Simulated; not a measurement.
# Mn2O4, a composed functional: a self-consistent calculation at fixed positions

Program: an electronic-structure code (development build), plane waves with its own PAW datasets. The cell is disordered. It was generated, and needn't be a real material.

## Input

Lengths are in Å, energies in eV and positions fractional. Keys for the starting density, mixing and convergence are left out.

```yaml
crystal:
  lattice:
    - [3.811988, 0.323226, -0.194961]
    - [-0.026075, 3.950072, -0.929035]
    - [0.498063, 0.165936, 3.492434]
  atoms:
    - { symbol: Mn, position: [0.446721, 0.520291, 0.090282] }
    - { symbol: Mn, position: [0.653475, 0.944028, 0.648275] }
    - { symbol: O, position: [0.172546, 0.704428, 0.655756] }
    - { symbol: O, position: [0.931497, 0.412694, 0.3374] }
    - { symbol: O, position: [0.927621, 0.759894, 0.082834] }
    - { symbol: O, position: [0.27574, 0.054982, 0.22053] }
kpoints:
  mp_grid: { grid: [5, 5, 5], shift: [0.0, 0.5, 0.0] }
magnetization:
  spin_polarized: false
scf:
  occupations: { method: fermi_dirac }
  lower_state_search: "off"
hamiltonian:
  pseudopotentials: { kind: paw }
  xc:
    exchange: { pbe: { weight: 1.0, kappa: 1.073, mu: 0.1953 } }
    correlation: { pbe: { weight: 1.0, beta: 0.047 } }
total_charge: 1
basis:
  ecutwfc: 420
```

## Result

- Free energy: -10060.9610 eV per cell, -1676.8268 eV per atom (its zero depends on the PAW datasets)
- Energy extrapolated to zero smearing: -10060.8441 eV per cell
- Valence electrons: 53
- k-points at the start of the run: 63
- Spin: not polarised

Electrons near each atom are the smooth valence density's integral over a sphere (radii in Å: Mn 1.40, O 0.95). The spheres may overlap, only waves up to 11 Å⁻¹ are summed, and the values aren't ionic charges.

| Atom | Electrons |
|---|---|
| Mn 1 | 14.52 |
| Mn 2 | 14.27 |
| O 3 | 5.50 |
| O 4 | 5.39 |
| O 5 | 5.51 |
| O 6 | 5.41 |

Long-wave Fourier components of the smooth valence density, as its integral over the cell times exp(-iG·r), in electrons:

| h k l | d, Å | Re | Im |
|---|---|---|---|
| 0 1 0 | 3.968 | -1.25 | 10.9 |
| 1 0 0 | 3.792 | -7.41 | 0.78 |
| 0 0 1 | 3.451 | 2.57 | -4.05 |
| 1 1 0 | 2.900 | -1.38 | 7.37 |
| 0 1 -1 | 2.892 | -3.93 | -9.69 |
| 1 0 1 | 2.708 | -11.0 | -7.64 |
| 1 -1 0 | 2.606 | 0.99 | 5.76 |
| 1 0 -1 | 2.421 | 2.16 | -3.00 |
| 0 1 1 | 2.388 | -14.8 | 10.5 |
| 1 -1 1 | 2.318 | 4.50 | -12.0 |
| 1 1 -1 | 2.282 | 17.9 | 5.00 |
| 1 1 1 | 2.163 | 0.62 | -3.15 |
| 0 2 0 | 1.984 | 11.0 | 2.50 |
| 1 -1 -1 | 1.902 | 17.5 | 2.09 |

This state isn't known to be the ground state.
